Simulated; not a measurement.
# VF3Eu, PBE: a self-consistent calculation at fixed positions

Program: an electronic-structure code (development build), plane waves with its own PAW datasets. The cell is a known structure type with other elements put in, then strained and with its atoms displaced. It was generated, and needn't be a real material.

## Input

Lengths are in Å, energies in eV and positions fractional. Keys for the starting density, mixing and convergence are left out.

```yaml
crystal:
  lattice:
    - [4.126543, 0.011521, 0.0053]
    - [0.011521, 4.124824, -0.005496]
    - [0.0053, -0.005496, 4.135634]
  atoms:
    - { symbol: V, position: [0.485743, 0.487883, 0.510657] }
    - { symbol: F, position: [0.495765, 0.506484, 0.005687] }
    - { symbol: F, position: [0.990484, 0.499772, 0.49946] }
    - { symbol: F, position: [0.497425, 0.992757, 0.493292] }
    - { symbol: Eu, position: [0.987056, 0.007988, 0.003053] }
kpoints:
  mp_grid: { grid: [4, 5, 4], shift: [0.0, 0.0, 0.5] }
magnetization:
  spin_polarized: false
scf:
  occupations: { method: fermi_dirac }
  lower_state_search: "off"
hamiltonian:
  pseudopotentials: { kind: paw }
  xc: pbe
basis:
  ecutwfc: 420
```

## Result

- Free energy: -14098.9186 eV per cell, -2819.7837 eV per atom (its zero depends on the PAW datasets)
- Energy extrapolated to zero smearing: -14098.3989 eV per cell
- Valence electrons: 51
- k-points at the start of the run: 40
- Spin: not polarised

Electrons near each atom are the smooth valence density's integral over a sphere (radii in Å: V 1.40, F 0.96, Eu 1.40). The spheres may overlap, only waves up to 11 Å⁻¹ are summed, and the values aren't ionic charges.

| Atom | Electrons |
|---|---|
| V 1 | 12.51 |
| F 2 | 6.72 |
| F 3 | 6.72 |
| F 4 | 6.72 |
| Eu 5 | 14.79 |

Long-wave Fourier components of the smooth valence density, as its integral over the cell times exp(-iG·r), in electrons:

| h k l | d, Å | Re | Im |
|---|---|---|---|
| 0 0 1 | 4.136 | -4.01 | -0.04 |
| 1 0 0 | 4.127 | -4.04 | 0.18 |
| 0 1 0 | 4.125 | -4.02 | -0.88 |
| 1 1 0 | 2.925 | 12.4 | 0.93 |
| 1 0 1 | 2.925 | 12.4 | 0.80 |
| 0 1 -1 | 2.924 | 12.4 | 0.89 |
| 1 0 -1 | 2.917 | 12.3 | 1.47 |
| 0 1 1 | 2.917 | 12.4 | -0.62 |
| 1 -1 0 | 2.909 | 12.3 | 1.56 |
| 1 1 -1 | 2.388 | 15.0 | -0.78 |
| 1 1 1 | 2.388 | 14.8 | -0.05 |
| 1 -1 1 | 2.384 | 14.8 | 1.75 |
| 1 -1 -1 | 2.375 | 14.7 | 1.00 |
| 0 0 2 | 2.068 | 24.6 | -0.96 |

This state isn't known to be the ground state.
